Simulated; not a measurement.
# Ge2Y2Au2, r2SCAN: a self-consistent calculation at fixed positions

Program: an electronic-structure code (development build), plane waves with its own PAW datasets. The cell is a known structure type with other elements put in, at an estimated volume. It was generated, and needn't be a real material.

## Input

Lengths are in Å, energies in eV and positions fractional. Keys for the starting density, mixing and convergence are left out.

```yaml
crystal:
  lattice:
    - [2.260326, 3.914998, 0.0]
    - [-2.260326, 3.914998, 0.0]
    - [0.0, 0.0, 7.189938]
  atoms:
    - { symbol: Ge, position: [0.6667, 0.6666, 0.47249] }
    - { symbol: Ge, position: [0.3334, 0.3333, 0.97249] }
    - { symbol: "Y", position: [0.0, 0.0, 0.2498] }
    - { symbol: "Y", position: [0.0, 0.0, 0.7498] }
    - { symbol: Au, position: [0.6667, 0.6666, 0.07] }
    - { symbol: Au, position: [0.3334, 0.3333, 0.57] }
kpoints:
  mp_grid: { grid: [5, 5, 3], shift: [0.0, 0.0, 0.5] }
magnetization:
  spin_polarized: false
scf:
  occupations: { method: cold, width: 0.0734 }
  lower_state_search: "off"
hamiltonian:
  pseudopotentials: { kind: paw }
  xc: r2scan
basis:
  ecutwfc: 500
```

## Result

- Free energy: -42657.6662 eV per cell, -7109.6110 eV per atom (its zero depends on the PAW datasets)
- Energy extrapolated to zero smearing: -42657.6652 eV per cell
- Valence electrons: 88
- k-points at the start of the run: 24
- Spin: not polarised

Electrons near each atom are the smooth valence density's integral over a sphere (radii in Å: Ge 1.40, Y 1.40, Au 1.40). The spheres may overlap, only waves up to 11 Å⁻¹ are summed, and the values aren't ionic charges.

| Atom | Electrons |
|---|---|
| Ge 1 | 13.01 |
| Ge 2 | 13.01 |
| Y 3 | 8.86 |
| Y 4 | 8.86 |
| Au 5 | 18.02 |
| Au 6 | 18.02 |

Long-wave Fourier components of the smooth valence density, as its integral over the cell times exp(-iG·r), in electrons:

| h k l | d, Å | Re | Im |
|---|---|---|---|
| 1 0 0 | 3.915 | -11.8 | 0.01 |
| 0 1 0 | 3.915 | -11.8 | -0.01 |
| 1 1 0 | 3.915 | -11.8 | 0.00 |
| 0 0 2 | 3.595 | 24.6 | -13.6 |
| 1 0 1 | 3.438 | 12.8 | 2.69 |
| 1 0 -1 | 3.438 | -12.8 | 2.70 |
| 0 1 1 | 3.438 | 12.8 | 2.70 |
| 0 1 -1 | 3.438 | -12.8 | 2.69 |
| 1 1 1 | 3.438 | -12.8 | -2.70 |
| 1 1 -1 | 3.438 | 12.8 | -2.70 |
| 1 0 2 | 2.648 | -23.9 | 4.86 |
| 1 0 -2 | 2.648 | -23.9 | -4.85 |
| 0 1 2 | 2.648 | -23.9 | 4.85 |
| 0 1 -2 | 2.648 | -23.9 | -4.86 |

This state isn't known to be the ground state.
